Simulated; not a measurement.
# GeP2O8Cs, r2SCAN with spin-orbit coupling: a self-consistent calculation at fixed positions

Program: an electronic-structure code (development build), plane waves with its own PAW datasets. The cell is a known structure type with other elements put in, then strained and with its atoms displaced. It was generated, and needn't be a real material.

## Input

Lengths are in Å, energies in eV and positions fractional. Keys for the starting density, mixing and convergence are left out.

```yaml
crystal:
  lattice:
    - [4.766033, 0.032103, 0.020758]
    - [-2.355214, 4.041195, 0.030192]
    - [0.039695, 0.089585, 9.051651]
  atoms:
    - { symbol: Ge, position: [0.996003, 0.994966, 0.507677] }
    - { symbol: P, position: [0.29483, 0.616828, 0.686309] }
    - { symbol: P, position: [0.665479, 0.318165, 0.309503] }
    - { symbol: O, position: [0.348053, 0.696531, 0.863837] }
    - { symbol: O, position: [0.670409, 0.329545, 0.15479] }
    - { symbol: O, position: [0.354693, 0.042679, 0.377053] }
    - { symbol: O, position: [0.941543, 0.264929, 0.379186] }
    - { symbol: O, position: [0.715431, 0.658944, 0.397053] }
    - { symbol: O, position: [0.640731, 0.955949, 0.625212] }
    - { symbol: O, position: [0.053467, 0.712078, 0.624678] }
    - { symbol: O, position: [0.286158, 0.331887, 0.620919] }
    - { symbol: Cs, position: [0.997175, 0.027715, 0.004633] }
kpoints:
  mp_grid: { grid: [4, 5, 2], shift: [0.0, 0.0, 0.5] }
magnetization:
  noncollinear: true
  spin_orbit: true
scf:
  occupations: { method: fermi_dirac }
hamiltonian:
  pseudopotentials: { kind: paw_fr }
  xc: r2scan
total_charge: -2
basis:
  ecutwfc: 500
```

## Result

- Free energy: -16028.2257 eV per cell, -1335.6855 eV per atom (its zero depends on the PAW datasets)
- Energy extrapolated to zero smearing: -16028.1824 eV per cell
- Valence electrons: 83
- k-points at the start of the run: 20
- Spin: spinor wavefunctions, with every site's spin moment under 0.01 μB

Electrons near each atom are the smooth valence density's integral over a sphere (radii in Å: Ge 1.40, P 1.39, O 0.95, Cs 1.40). The spheres may overlap, only waves up to 11 Å⁻¹ are summed, and the values aren't ionic charges.

| Atom | Electrons |
|---|---|
| Ge 1 | 14.91 |
| P 2 | 9.22 |
| P 3 | 9.85 |
| O 4 | 5.79 |
| O 5 | 6.08 |
| O 6 | 6.02 |
| O 7 | 6.00 |
| O 8 | 5.92 |
| O 9 | 5.87 |
| O 10 | 6.05 |
| O 11 | 6.12 |
| Cs 12 | 6.78 |

Long-wave Fourier components of the smooth valence density, as its integral over the cell times exp(-iG·r), in electrons:

| h k l | d, Å | Re | Im |
|---|---|---|---|
| 0 0 1 | 9.050 | -27.2 | 0.65 |
| 0 0 2 | 4.525 | 11.9 | -1.25 |
| 1 0 0 | 4.133 | 9.11 | 0.56 |
| 1 -1 0 | 4.085 | 7.68 | 0.88 |
| 0 1 0 | 4.056 | 11.3 | -0.90 |
| 1 0 1 | 3.785 | 4.43 | -0.21 |
| 1 0 -1 | 3.735 | -23.2 | -1.28 |
| 0 1 1 | 3.729 | -23.4 | -0.42 |
| 1 -1 -1 | 3.727 | 2.87 | 0.60 |
| 1 -1 1 | 3.720 | -22.5 | 1.89 |
| 0 1 -1 | 3.675 | 4.18 | -0.27 |
| 1 0 2 | 3.079 | 15.5 | -1.45 |
| 0 1 2 | 3.051 | 11.4 | 1.94 |
| 1 -1 -2 | 3.036 | 18.3 | 2.33 |

This state isn't known to be the ground state.
